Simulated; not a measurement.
# H8Co2Li2, a composed functional: a self-consistent calculation at fixed positions

Program: an electronic-structure code (development build), plane waves with its own PAW datasets. The cell is a known structure type with other elements put in, at an estimated volume. It was generated, and needn't be a real material.

## Input

Lengths are in Å, energies in eV and positions fractional. Keys for the starting density, mixing and convergence are left out.

```yaml
crystal:
  lattice:
    - [0.0, 4.820003, 0.0]
    - [4.820003, 0.0, 0.0]
    - [2.410001, 2.410001, -4.062606]
  atoms:
    - { symbol: H, position: [0.70283, 0.52337, 0.2738] }
    - { symbol: H, position: [0.52337, 0.02337, 0.2738] }
    - { symbol: H, position: [0.02337, 0.20283, 0.2738] }
    - { symbol: H, position: [0.20283, 0.70283, 0.2738] }
    - { symbol: H, position: [0.79717, 0.29717, 0.7262] }
    - { symbol: H, position: [0.97663, 0.79717, 0.7262] }
    - { symbol: H, position: [0.47663, 0.97663, 0.7262] }
    - { symbol: H, position: [0.29717, 0.47663, 0.7262] }
    - { symbol: Co, position: [0.25, 0.25, 0.5] }
    - { symbol: Co, position: [0.75, 0.75, 0.5] }
    - { symbol: Li, position: [0.0, 0.0, 0.0] }
    - { symbol: Li, position: [0.5, 0.5, 0.0] }
kpoints:
  mp_grid: { grid: [4, 4, 5], shift: [0.0, 0.0, 0.0] }
magnetization:
  spin_polarized: false
scf:
  occupations: { method: tetrahedron }
  lower_state_search: "off"
hamiltonian:
  pseudopotentials: { kind: paw }
  xc:
    exchange: { pbe: { weight: 1.0, kappa: 1.148, mu: 0.1471 } }
    correlation: pbe
basis:
  ecutwfc: 420
```

## Result

- Free energy: -10723.3514 eV per cell, -893.6126 eV per atom (its zero depends on the PAW datasets)
- Valence electrons: 48
- k-points at the start of the run: 27
- Spin: not polarised

Electrons near each atom are the smooth valence density's integral over a sphere (radii in Å: H 0.66, Co 1.39, Li 1.40). The spheres may overlap, only waves up to 11 Å⁻¹ are summed, and the values aren't ionic charges.

| Atom | Electrons |
|---|---|
| H 1 | 0.53 |
| H 2 | 0.53 |
| H 3 | 0.53 |
| H 4 | 0.53 |
| H 5 | 0.53 |
| H 6 | 0.53 |
| H 7 | 0.53 |
| H 8 | 0.53 |
| Co 9 | 16.43 |
| Co 10 | 16.43 |
| Li 11 | 3.58 |
| Li 12 | 3.58 |

Long-wave Fourier components of the smooth valence density, as its integral over the cell times exp(-iG·r), in electrons:

| h k l | d, Å | Re | Im |
|---|---|---|---|
| 0 0 1 | 4.063 | -25.0 | 0.00 |
| 1 -1 0 | 3.408 | 29.1 | 0.00 |
| 1 1 1 | 3.408 | 29.1 | 0.00 |
| 1 1 2 | 2.611 | -19.5 | 0.00 |
| 1 -1 1 | 2.611 | -19.5 | 0.00 |
| 1 -1 -1 | 2.611 | -19.5 | 0.00 |
| 1 1 0 | 2.611 | -19.5 | 0.00 |
| 0 2 1 | 2.410 | 23.6 | 0.00 |
| 2 0 1 | 2.410 | 23.6 | 0.00 |
| 1 2 1 | 2.083 | 1.54 | 0.00 |
| 1 -2 0 | 2.083 | -1.54 | 0.00 |
| 1 -2 -1 | 2.083 | -1.54 | 0.00 |
| 2 1 1 | 2.083 | -1.54 | 0.00 |
| 2 -1 0 | 2.083 | 1.54 | 0.00 |

This state isn't known to be the ground state.
